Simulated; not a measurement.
# LaHg3, r2SCAN: a self-consistent calculation at fixed positions

Program: an electronic-structure code (development build), plane waves with its own PAW datasets. The cell is a slab in vacuum. It was generated, and needn't be a real material.

## Input

Lengths are in Å, energies in eV and positions fractional. Keys for the starting density, mixing and convergence are left out.

```yaml
crystal:
  lattice:
    - [4.69255, 0.0, 0.0]
    - [-0.034333, 4.678471, 0.0]
    - [0.0, 0.0, 19.18692961]
  atoms:
    - { symbol: La, position: [0.994113, 0.02461, 0.44334106] }
    - { symbol: Hg, position: [0.478742, 0.0362, 0.55214108] }
    - { symbol: Hg, position: [0.015973, 0.498801, 0.55699009] }
    - { symbol: Hg, position: [0.479673, 0.498286, 0.44300991] }
kpoints:
  mp_grid: { grid: [4, 4, 1], shift: [0.5, 0.0, 0.0] }
magnetization:
  spin_polarized: false
scf:
  occupations: { method: fermi_dirac, width: 0.0105 }
  lower_state_search: "off"
hamiltonian:
  pseudopotentials: { kind: paw }
  xc: r2scan
efield:
  axis: 3
  dipole_correction: true
  amplitude: -0.291
basis:
  ecutwfc: 500
```

## Result

- Free energy: -47748.1170 eV per cell, -11937.0292 eV per atom (its zero depends on the PAW datasets)
- Energy extrapolated to zero smearing: -47748.1168 eV per cell
- Valence electrons: 71
- k-points at the start of the run: 8
- Spin: not polarised

Electrons near each atom are the smooth valence density's integral over a sphere (radii in Å: La 1.40, Hg 1.40). The spheres may overlap, only waves up to 11 Å⁻¹ are summed, and the values aren't ionic charges.

| Atom | Electrons |
|---|---|
| La 1 | 8.17 |
| Hg 2 | 18.59 |
| Hg 3 | 18.57 |
| Hg 4 | 18.65 |

Long-wave Fourier components of the smooth valence density, as its integral over the cell times exp(-iG·r), in electrons:

| h k l | d, Å | Re | Im |
|---|---|---|---|
| 0 0 1 | 19.187 | -65.7 | 2.73 |
| 0 0 2 | 9.594 | 51.2 | -5.31 |
| 0 0 3 | 6.396 | -31.1 | 7.47 |
| 0 0 4 | 4.797 | 9.91 | -8.86 |
| 1 0 0 | 4.692 | -9.35 | -5.62 |
| 0 1 0 | 4.678 | -10.1 | -5.01 |
| 1 0 1 | 4.558 | 9.44 | 9.14 |
| 1 0 -1 | 4.558 | 8.24 | 1.31 |
| 0 1 1 | 4.545 | 10.0 | 7.61 |
| 0 1 -1 | 4.545 | 8.40 | 1.73 |
| 1 0 2 | 4.215 | -8.52 | -11.2 |
| 1 0 -2 | 4.215 | -6.31 | 2.92 |
| 0 1 2 | 4.205 | -8.23 | -9.20 |
| 0 1 -2 | 4.205 | -5.26 | 1.75 |

This state isn't known to be the ground state.
